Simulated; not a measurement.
# Se4Er6Bi4, PBE: a self-consistent calculation at fixed positions

Program: an electronic-structure code (development build), plane waves with its own PAW datasets. The cell is a known structure type with other elements put in, then strained and with its atoms displaced. It was generated, and needn't be a real material.

## Input

Lengths are in Å, energies in eV and positions fractional. Keys for the starting density, mixing and convergence are left out.

```yaml
crystal:
  lattice:
    - [6.086983, 4.438614, -0.010868]
    - [6.090664, -4.44366, -0.001653]
    - [-0.059984, -4.434467, -6.408237]
  atoms:
    - { symbol: Se, position: [0.49989, 0.745301, 0.20384] }
    - { symbol: Se, position: [0.076742, 0.69749, 0.810081] }
    - { symbol: Se, position: [0.502432, 0.254646, 0.80695] }
    - { symbol: Se, position: [0.921386, 0.304129, 0.192082] }
    - { symbol: Er, position: [0.999188, 0.006873, 0.504424] }
    - { symbol: Er, position: [0.491285, 0.498989, 0.490006] }
    - { symbol: Bi, position: [0.529552, 0.209983, 0.299268] }
    - { symbol: Bi, position: [0.485426, 0.763349, 0.718119] }
    - { symbol: Er, position: [0.237063, 0.999439, 0.223209] }
    - { symbol: Er, position: [0.78796, 0.96511, 0.800786] }
    - { symbol: Bi, position: [0.986019, 0.271675, 0.733157] }
    - { symbol: Bi, position: [0.98118, 0.755783, 0.241731] }
    - { symbol: Er, position: [0.780383, 0.722366, 0.495644] }
    - { symbol: Er, position: [0.239765, 0.263015, 0.503882] }
kpoints:
  mp_grid: { grid: [3, 3, 3], shift: [0.0, 0.0, 0.0] }
magnetization:
  spin_polarized: false
scf:
  occupations: { method: fermi_dirac }
  lower_state_search: "off"
hamiltonian:
  pseudopotentials: { kind: paw }
  xc: pbe
basis:
  ecutwfc: 420
```

## Result

- Free energy: -143983.3077 eV per cell, -10284.5220 eV per atom (its zero depends on the PAW datasets)
- Energy extrapolated to zero smearing: -143981.8173 eV per cell
- Valence electrons: 256
- k-points at the start of the run: 14
- Spin: not polarised

Electrons near each atom are the smooth valence density's integral over a sphere (radii in Å: Se 1.40, Er 1.40, Bi 1.40). The spheres may overlap, only waves up to 11 Å⁻¹ are summed, and the values aren't ionic charges.

| Atom | Electrons |
|---|---|
| Se 1 | 15.48 |
| Se 2 | 15.35 |
| Se 3 | 15.30 |
| Se 4 | 15.26 |
| Er 5 | 20.49 |
| Er 6 | 20.45 |
| Bi 7 | 13.03 |
| Bi 8 | 12.98 |
| Er 9 | 20.33 |
| Er 10 | 20.34 |
| Bi 11 | 13.09 |
| Bi 12 | 13.11 |
| Er 13 | 20.43 |
| Er 14 | 20.36 |

Long-wave Fourier components of the smooth valence density, as its integral over the cell times exp(-iG·r), in electrons:

| h k l | d, Å | Re | Im |
|---|---|---|---|
| 0 0 1 | 6.413 | -56.6 | -1.54 |
| 0 1 0 | 6.282 | 26.3 | 3.66 |
| 1 0 -1 | 6.270 | 22.5 | -0.85 |
| 1 0 0 | 6.252 | 8.01 | 2.43 |
| 0 1 1 | 6.246 | 9.63 | 1.70 |
| 1 1 0 | 6.089 | 5.11 | 1.14 |
| 1 -1 -1 | 4.441 | -39.5 | -1.73 |
| 1 1 -1 | 4.435 | 43.4 | 3.65 |
| 1 1 1 | 4.397 | -38.5 | 2.74 |
| 0 1 -1 | 3.684 | 7.90 | 6.38 |
| 1 0 -2 | 3.678 | 10.9 | 5.43 |
| 1 0 1 | 3.667 | -15.3 | 6.61 |
| 0 1 2 | 3.662 | -24.1 | -3.83 |
| 1 -1 0 | 3.655 | 48.4 | -3.08 |

This state isn't known to be the ground state.
